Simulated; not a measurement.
# HoBa2Cu2S5, PBE: a self-consistent calculation at fixed positions

Program: an electronic-structure code (development build), plane waves with its own PAW datasets. The cell is a known structure type with other elements put in, at an estimated volume. It was generated, and needn't be a real material.

## Input

Lengths are in Å, energies in eV and positions fractional. Keys for the starting density, mixing and convergence are left out.

```yaml
crystal:
  lattice:
    - [0.0, 4.09029893, 0.0]
    - [6.73862372, -2.04514946, 0.0]
    - [-2.67916148, 2.04514946, -8.36347361]
  atoms:
    - { symbol: Ho, position: [0.0, 0.0, 0.0] }
    - { symbol: Ba, position: [0.17549, 0.65858, 0.3076] }
    - { symbol: Ba, position: [0.82451, 0.34142, 0.6924] }
    - { symbol: Cu, position: [0.55513, 0.81054, 0.70028] }
    - { symbol: Cu, position: [0.44487, 0.18946, 0.29972] }
    - { symbol: S, position: [0.14893, 0.9839, 0.68604] }
    - { symbol: S, position: [0.85107, 0.0161, 0.31396] }
    - { symbol: S, position: [0.38445, 0.70392, 0.93502] }
    - { symbol: S, position: [0.61555, 0.29608, 0.06498] }
    - { symbol: S, position: [0.5, 0.5, 0.5] }
kpoints:
  mp_grid: { grid: [5, 3, 2], shift: [0.0, 0.0, 0.5] }
magnetization:
  spin_polarized: true
scf:
  occupations: { method: gaussian, width: 0.0362 }
hamiltonian:
  pseudopotentials: { kind: paw }
  xc: pbe
basis:
  ecutwfc: 420
```

## Result

- Free energy: -40993.6233 eV per cell, -4099.3623 eV per atom (its zero depends on the PAW datasets)
- Energy extrapolated to zero smearing: -40993.6217 eV per cell
- Valence electrons: 109
- k-points at the start of the run: 15
- Spin: collinear
- Total spin moment of the cell: about 3.4 μB

Electrons near each atom are the smooth valence density's integral over a sphere (radii in Å: Ho 1.40, Ba 1.40, Cu 1.40, S 1.32). The spheres may overlap, only waves up to 11 Å⁻¹ are summed, and the values aren't ionic charges. The spin moments are the program's own, from other spheres that don't overlap.

| Atom | Electrons | Spin moment, μB |
|---|---|---|
| Ho 1 | 18.84 | 3.75 |
| Ba 2 | 7.38 | 0.00 |
| Ba 3 | 7.38 | 0.00 |
| Cu 4 | 18.63 | -0.10 |
| Cu 5 | 18.63 | -0.10 |
| S 6 | 5.38 | -0.03 |
| S 7 | 5.38 | -0.03 |
| S 8 | 5.34 | -0.02 |
| S 9 | 5.34 | -0.02 |
| S 10 | 5.48 | -0.05 |

Long-wave Fourier components of the smooth valence density, as its integral over the cell times exp(-iG·r), in electrons:

| h k l | d, Å | Re | Im |
|---|---|---|---|
| 0 0 1 | 8.364 | 2.60 | 0.00 |
| 0 1 0 | 6.417 | 25.6 | 0.00 |
| 0 1 -1 | 6.062 | 39.9 | 0.00 |
| 0 1 1 | 4.474 | -10.4 | 0.00 |
| 0 0 2 | 4.182 | -14.4 | 0.00 |
| 0 1 -2 | 4.126 | -7.10 | 0.00 |
| 1 0 0 | 3.876 | -14.9 | 0.00 |
| 1 -1 1 | 3.876 | -14.9 | 0.00 |
| 1 -1 0 | 3.720 | 8.95 | 0.00 |
| 1 0 1 | 3.720 | 8.95 | 0.00 |
| 0 2 -1 | 3.358 | 38.7 | 0.00 |
| 1 0 -1 | 3.343 | 29.5 | 0.00 |
| 1 -1 2 | 3.343 | 29.5 | 0.00 |
| 0 2 0 | 3.209 | -6.86 | 0.00 |

This state isn't known to be the ground state. An open f shell has many self-consistent states, and a run often ends in a higher one.
